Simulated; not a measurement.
# ZrRb2Br6, PBE: a self-consistent calculation at fixed positions

Program: an electronic-structure code (development build), plane waves with its own PAW datasets. The cell is a known structure type with other elements put in, at an estimated volume. It was generated, and needn't be a real material.

## Input

Lengths are in Å, energies in eV and positions fractional. Keys for the starting density, mixing and convergence are left out.

```yaml
crystal:
  lattice:
    - [0.0, 5.269718, 5.269718]
    - [5.269718, 0.0, 5.269718]
    - [5.269718, 5.269718, 0.0]
  atoms:
    - { symbol: Zr, position: [0.0, 0.0, 0.0] }
    - { symbol: Rb, position: [0.25, 0.25, 0.25] }
    - { symbol: Rb, position: [0.75, 0.75, 0.75] }
    - { symbol: Br, position: [0.76, 0.24, 0.24] }
    - { symbol: Br, position: [0.24, 0.76, 0.24] }
    - { symbol: Br, position: [0.24, 0.76, 0.76] }
    - { symbol: Br, position: [0.76, 0.24, 0.76] }
    - { symbol: Br, position: [0.24, 0.24, 0.76] }
    - { symbol: Br, position: [0.76, 0.76, 0.24] }
kpoints:
  mp_grid: { grid: [3, 3, 3], shift: [0.0, 0.0, 0.0] }
magnetization:
  spin_polarized: false
scf:
  occupations: { method: fermi_dirac }
  lower_state_search: "off"
hamiltonian:
  pseudopotentials: { kind: paw }
  xc: pbe
basis:
  ecutwfc: 420
```

## Result

- Free energy: -27431.8724 eV per cell, -3047.9858 eV per atom (its zero depends on the PAW datasets)
- Energy extrapolated to zero smearing: -27431.8724 eV per cell
- Valence electrons: 72
- k-points at the start of the run: 4
- Spin: not polarised

Electrons near each atom are the smooth valence density's integral over a sphere (radii in Å: Zr 1.40, Rb 1.40, Br 1.40). The spheres may overlap, only waves up to 11 Å⁻¹ are summed, and the values aren't ionic charges.

| Atom | Electrons |
|---|---|
| Zr 1 | 10.18 |
| Rb 2 | 7.44 |
| Rb 3 | 7.44 |
| Br 4 | 6.17 |
| Br 5 | 6.17 |
| Br 6 | 6.17 |
| Br 7 | 6.17 |
| Br 8 | 6.17 |
| Br 9 | 6.17 |

Long-wave Fourier components of the smooth valence density, as its integral over the cell times exp(-iG·r), in electrons:

| h k l | d, Å | Re | Im |
|---|---|---|---|
| 0 0 1 | 6.085 | 11.8 | 0.00 |
| 0 1 0 | 6.085 | 11.8 | 0.00 |
| 1 0 0 | 6.085 | 11.8 | 0.00 |
| 1 1 1 | 6.085 | 11.8 | 0.00 |
| 0 1 1 | 5.270 | 6.52 | 0.00 |
| 1 0 1 | 5.270 | 6.52 | 0.00 |
| 1 1 0 | 5.270 | 6.52 | 0.00 |
| 0 1 -1 | 3.726 | 9.81 | 0.00 |
| 1 0 -1 | 3.726 | 9.81 | 0.00 |
| 1 1 2 | 3.726 | 9.81 | 0.00 |
| 1 2 1 | 3.726 | 9.81 | 0.00 |
| 1 -1 0 | 3.726 | 9.81 | 0.00 |
| 2 1 1 | 3.726 | 9.81 | 0.00 |
| 0 1 2 | 3.178 | 5.78 | 0.00 |

This state isn't known to be the ground state.
